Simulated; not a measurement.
# PO2CHF2, PBE0: a self-consistent calculation at fixed positions

Program: an electronic-structure code (development build), plane waves with its own PAW datasets. The system is an isolated atom, molecule or cluster in a periodic box.

## Input

Lengths are in Å, energies in eV and positions fractional. Keys for the starting density, mixing and convergence are left out.

```yaml
crystal:
  lattice:
    - [12.723596, 0.0, 0.0]
    - [0.0, 11.678238, 0.0]
    - [0.0, 0.0, 11.83771]
  atoms:
    - { symbol: P, position: [0.498713792, 0.403926786, 0.452743756], spin: 0.1667 }
    - { symbol: O, position: [0.626199454, 0.387402416, 0.506720072], spin: 0.1667 }
    - { symbol: O, position: [0.648636901, 0.483294351, 0.552652537], spin: 0.1667 }
    - { symbol: C, position: [0.454863695, 0.527213363, 0.409005909], spin: 0.1667 }
    - { symbol: H, position: [0.644957728, 0.48125718, 0.627328438] }
    - { symbol: F, position: [0.514139424, 0.612597584, 0.406720632], spin: 0.1667 }
    - { symbol: F, position: [0.351363099, 0.529282111, 0.372671562], spin: 0.1667 }
kpoints:
  mp_grid: { grid: [1, 1, 1], shift: [0, 0, 0] }
magnetization:
  spin_polarized: true
scf:
  occupations: { method: fermi_dirac }
hamiltonian:
  pseudopotentials: { kind: paw }
  xc: pbe0
basis:
  ecutwfc: 420
total_charge: 1
```

## Result

- Free energy: -3758.1114 eV per cell, -536.8731 eV per atom (its zero depends on the PAW datasets)
- Energy extrapolated to zero smearing: -3758.1114 eV per cell
- Valence electrons: 35
- k-points at the start of the run: 1
- Spin: collinear
- Total spin moment of the cell: about 1.0 μB

Electrons near each atom are the smooth valence density's integral over a sphere (radii in Å: P 1.39, O 0.95, C 1.06, H 0.66, F 0.96). The spheres may overlap, only waves up to 11 Å⁻¹ are summed, and the values aren't ionic charges. The spin moments are the program's own, from other spheres that don't overlap.

| Atom | Electrons | Spin moment, μB |
|---|---|---|
| P 1 | 5.24 | 0.05 |
| O 2 | 5.95 | 0.19 |
| O 3 | 6.23 | 0.03 |
| C 4 | 5.31 | 0.07 |
| H 5 | 1.28 | 0.00 |
| F 6 | 6.91 | 0.05 |
| F 7 | 6.75 | 0.03 |

Long-wave Fourier components of the smooth valence density, as its integral over the cell times exp(-iG·r), in electrons:

| h k l | d, Å | Re | Im |
|---|---|---|---|
| 1 0 0 | 12.724 | -26.8 | 3.53 |
| 0 0 1 | 11.838 | -29.6 | -9.26 |
| 0 1 0 | 11.678 | -30.0 | -0.66 |
| 1 0 1 | 8.667 | 16.5 | 3.25 |
| 1 0 -1 | 8.667 | 28.8 | -12.8 |
| 1 1 0 | 8.604 | 26.4 | -2.69 |
| 1 -1 0 | 8.604 | 18.6 | -2.12 |
| 0 1 1 | 8.314 | 28.5 | 9.41 |
| 0 1 -1 | 8.314 | 21.8 | -6.31 |
| 1 1 1 | 6.960 | -19.2 | -3.77 |
| 1 1 -1 | 6.960 | -25.7 | 10.1 |
| 1 -1 1 | 6.960 | -6.70 | -2.31 |
| 1 -1 -1 | 6.960 | -24.2 | 10.5 |
| 2 0 0 | 6.362 | 9.05 | -4.56 |

This state isn't known to be the ground state.
